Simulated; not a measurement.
# Na2Ge2Er2, r2SCAN: a self-consistent calculation at fixed positions

Program: an electronic-structure code (development build), plane waves with its own PAW datasets. The cell is a known structure type with other elements put in, at an estimated volume. It was generated, and needn't be a real material.

## Input

Lengths are in Å, energies in eV and positions fractional. Keys for the starting density, mixing and convergence are left out.

```yaml
crystal:
  lattice:
    - [4.23177142, 0.0, 0.0]
    - [0.0, 4.23177142, 0.0]
    - [0.0, 0.0, 7.95867992]
  atoms:
    - { symbol: Na, position: [0.75, 0.25, 0.0] }
    - { symbol: Na, position: [0.25, 0.75, 0.0] }
    - { symbol: Ge, position: [0.25, 0.25, 0.2491] }
    - { symbol: Ge, position: [0.75, 0.75, 0.7509] }
    - { symbol: Er, position: [0.25, 0.25, 0.6569] }
    - { symbol: Er, position: [0.75, 0.75, 0.3431] }
kpoints:
  mp_grid: { grid: [4, 4, 3], shift: [0.0, 0.0, 0.0] }
magnetization:
  spin_polarized: false
scf:
  occupations: { method: fermi_dirac, width: 0.064 }
  lower_state_search: standard
hamiltonian:
  pseudopotentials: { kind: paw }
  xc: r2scan
basis:
  ecutwfc: 500
```

## Result

- Free energy: -35778.6976 eV per cell, -5963.1163 eV per atom (its zero depends on the PAW datasets)
- Energy extrapolated to zero smearing: -35778.4691 eV per cell
- Valence electrons: 90
- k-points at the start of the run: 26 (the crystal's symmetry wasn't imposed)
- Spin: not polarised

Electrons near each atom are the smooth valence density's integral over a sphere (radii in Å: Na 1.40, Ge 1.40, Er 1.40). The spheres may overlap, only waves up to 11 Å⁻¹ are summed, and the values aren't ionic charges.

| Atom | Electrons |
|---|---|
| Na 1 | 8.43 |
| Na 2 | 8.43 |
| Ge 3 | 13.03 |
| Ge 4 | 13.03 |
| Er 5 | 19.91 |
| Er 6 | 19.91 |

Long-wave Fourier components of the smooth valence density, as its integral over the cell times exp(-iG·r), in electrons:

| h k l | d, Å | Re | Im |
|---|---|---|---|
| 0 0 1 | 7.959 | -5.45 | 0.00 |
| 0 0 2 | 3.979 | -21.1 | 0.00 |
| 0 1 1 | 3.736 | 5.36 | 0.00 |
| 0 1 -1 | 3.736 | -5.36 | 0.00 |
| 1 0 1 | 3.736 | 5.36 | 0.00 |
| 1 0 -1 | 3.736 | -5.36 | 0.00 |
| 1 1 0 | 2.992 | -35.0 | 0.00 |
| 1 -1 0 | 2.992 | 35.0 | 0.00 |
| 0 1 2 | 2.899 | -26.5 | 0.00 |
| 0 1 -2 | 2.899 | 26.5 | 0.00 |
| 1 0 2 | 2.899 | -26.5 | 0.00 |
| 1 0 -2 | 2.899 | 26.5 | 0.00 |
| 1 1 1 | 2.801 | 28.3 | 0.00 |
| 1 1 -1 | 2.801 | 28.3 | 0.00 |

This state isn't known to be the ground state.
